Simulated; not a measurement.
# V2P2, r2SCAN: a self-consistent calculation at fixed positions

Program: an electronic-structure code (development build), plane waves with its own PAW datasets. The cell is a known structure type with other elements put in, at an estimated volume. It was generated, and needn't be a real material.

## Input

Lengths are in Å, energies in eV and positions fractional. Keys for the starting density, mixing and convergence are left out.

```yaml
crystal:
  lattice:
    - [5.12825449, 2.56412724, 2.56412724]
    - [2.56412724, 5.12825449, 2.56412724]
    - [2.56412724, 2.56412724, 5.12825449]
  symmetry: { detect: false, time_reversal: true }
  atoms:
    - { symbol: V, position: [0.0, 0.0, 0.0], spin: 2.0 }
    - { symbol: V, position: [0.5, 0.5, 0.5], spin: -2.0 }
    - { symbol: P, position: [0.25, 0.25, 0.25] }
    - { symbol: P, position: [0.75, 0.75, 0.75] }
kpoints:
  mp_grid: { grid: [6, 6, 6], shift: [0.5, 0.5, 0.5] }
magnetization:
  spin_polarized: true
scf:
  occupations: { method: gaussian, width: 0.0652 }
hamiltonian:
  pseudopotentials: { kind: paw }
  xc: r2scan
basis:
  ecutwfc: 500
```

## Result

- Free energy: -7354.6337 eV per cell, -1838.6584 eV per atom (its zero depends on the PAW datasets)
- Energy extrapolated to zero smearing: -7354.6321 eV per cell
- Valence electrons: 36
- k-points at the start of the run: 108
- Spin: collinear
- Total spin moment of the cell: about 0.0 μB

Electrons near each atom are the smooth valence density's integral over a sphere (radii in Å: V 1.40, P 1.39). The spheres may overlap, only waves up to 11 Å⁻¹ are summed, and the values aren't ionic charges. The spin moments are the program's own, from other spheres that don't overlap.

| Atom | Electrons | Spin moment, μB |
|---|---|---|
| V 1 | 11.99 | 1.84 |
| V 2 | 11.99 | -1.84 |
| P 3 | 4.67 | 0.00 |
| P 4 | 4.67 | 0.00 |

Long-wave Fourier components of the smooth valence density, as the integral over the cell of the density times exp(-iG·r), in electrons:

| h k l | d, Å | Re | Im |
|---|---|---|---|
| 0 1 1 | 2.961 | 12.9 | 0.00 |
| 1 0 1 | 2.961 | 12.9 | 0.00 |
| 1 1 0 | 2.961 | 12.9 | 0.00 |
| 2 2 2 | 2.961 | 13.0 | 0.00 |
| 1 2 1 | 2.564 | 17.0 | 0.00 |
| 1 1 2 | 2.564 | 16.9 | 0.00 |
| 2 1 1 | 2.564 | 16.9 | 0.00 |
| 1 2 2 | 2.353 | 0.04 | 0.00 |
| 2 2 1 | 2.353 | -0.04 | 0.00 |
| 2 2 3 | 1.974 | 0.09 | 0.00 |
| 3 2 2 | 1.974 | -0.09 | 0.00 |
| 0 1 -1 | 1.813 | 10.3 | 0.00 |
| 1 -1 0 | 1.813 | 10.3 | 0.00 |
| 1 0 -1 | 1.813 | 10.3 | 0.00 |

This state isn't known to be the ground state.
